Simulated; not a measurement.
# Na2O8V2Ca2, a composed functional +U: a self-consistent calculation at fixed positions

Program: an electronic-structure code (development build), plane waves with its own PAW datasets. The cell is strained, with displaced atoms. It was generated, and needn't be a real material.

## Input

Lengths are in Å, energies in eV and positions fractional. Keys for the starting density, mixing and convergence are left out.

```yaml
crystal:
  lattice:
    - [2.91870542, 4.65485107, 0.02196368]
    - [3.0719248, -4.75186518, 0.0294647]
    - [-0.06252147, 0.00577388, -7.26701772]
  atoms:
    - { symbol: Na, position: [0.50663885, 0.51420589, 0.00592167] }
    - { symbol: Na, position: [0.51002381, 0.50166333, 0.50502904] }
    - { symbol: O, position: [0.25891813, 0.73050582, 0.44715868] }
    - { symbol: O, position: [0.7242994, 0.23507113, 0.93277] }
    - { symbol: O, position: [0.73104593, 0.24654997, 0.56103547] }
    - { symbol: O, position: [0.23979235, 0.74886905, 0.06384157] }
    - { symbol: O, position: [0.70167003, 0.83539758, 0.7458309] }
    - { symbol: O, position: [0.29512488, 0.17586239, 0.26307037] }
    - { symbol: O, position: [0.83353166, 0.70393553, 0.25411563] }
    - { symbol: O, position: [0.16212709, 0.29229718, 0.75015516] }
    - { symbol: V, position: [0.86300362, 0.15828762, 0.74310334], spin: 2.0 }
    - { symbol: V, position: [0.16731001, 0.86579573, 0.24656363], spin: 2.0 }
    - { symbol: Ca, position: [0.1485441, 0.8014359, 0.74881307] }
    - { symbol: Ca, position: [0.82931886, 0.14262269, 0.27259112] }
kpoints:
  mp_grid: { grid: [4, 4, 3], shift: [0.5, 0.5, 0.0] }
magnetization:
  spin_polarized: true
scf:
  occupations: { method: gaussian, width: 0.07 }
hamiltonian:
  pseudopotentials: { kind: paw }
  xc:
    exchange: { pbe: { weight: 1.0, kappa: 1.014, mu: 0.1498 } }
    correlation: pbesol
  hubbard:
    projectors: all-electron-ortho-atomic
    sites: [{ species: V, l: d, u_eff: 5.24 }]
basis:
  ecutwfc: 420
```

## Result

- Free energy: -16863.1935 eV per cell, -1204.5138 eV per atom (its zero depends on the PAW datasets)
- Energy extrapolated to zero smearing: -16863.1935 eV per cell
- Valence electrons: 112
- k-points at the start of the run: 24
- Spin: collinear, with every site's spin moment under 0.01 μB

Electrons near each atom are the smooth valence density's integral over a sphere (radii in Å: Na 1.40, O 0.95, V 1.40, Ca 1.40). The spheres may overlap, only waves up to 11 Å⁻¹ are summed, and the values aren't ionic charges.

| Atom | Electrons |
|---|---|
| Na 1 | 8.29 |
| Na 2 | 8.40 |
| O 3 | 5.65 |
| O 4 | 5.68 |
| O 5 | 5.76 |
| O 6 | 5.82 |
| O 7 | 5.76 |
| O 8 | 5.84 |
| O 9 | 5.74 |
| O 10 | 6.00 |
| V 11 | 16.22 |
| V 12 | 15.67 |
| Ca 13 | 8.36 |
| Ca 14 | 8.39 |

Long-wave Fourier components of the smooth valence density, as its integral over the cell times exp(-iG·r), in electrons:

| h k l | d, Å | Re | Im |
|---|---|---|---|
| 0 0 1 | 7.266 | -2.61 | 0.46 |
| 0 1 0 | 5.127 | 6.62 | 0.90 |
| 1 0 0 | 4.978 | 5.54 | 0.33 |
| 1 -1 0 | 4.702 | -4.70 | 0.95 |
| 0 1 -1 | 4.220 | -12.5 | 4.18 |
| 0 1 1 | 4.159 | 12.5 | -0.37 |
| 1 0 -1 | 4.133 | 13.1 | -2.97 |
| 1 0 1 | 4.081 | -13.4 | 0.49 |
| 1 -1 1 | 3.949 | -20.9 | -3.15 |
| 1 -1 -1 | 3.945 | 21.1 | 0.28 |
| 0 0 2 | 3.633 | -22.0 | 0.16 |
| 1 1 0 | 2.994 | 40.5 | 1.03 |
| 0 1 -2 | 2.986 | -32.6 | -0.50 |
| 1 0 -2 | 2.954 | -30.2 | 0.34 |

This state isn't known to be the ground state.
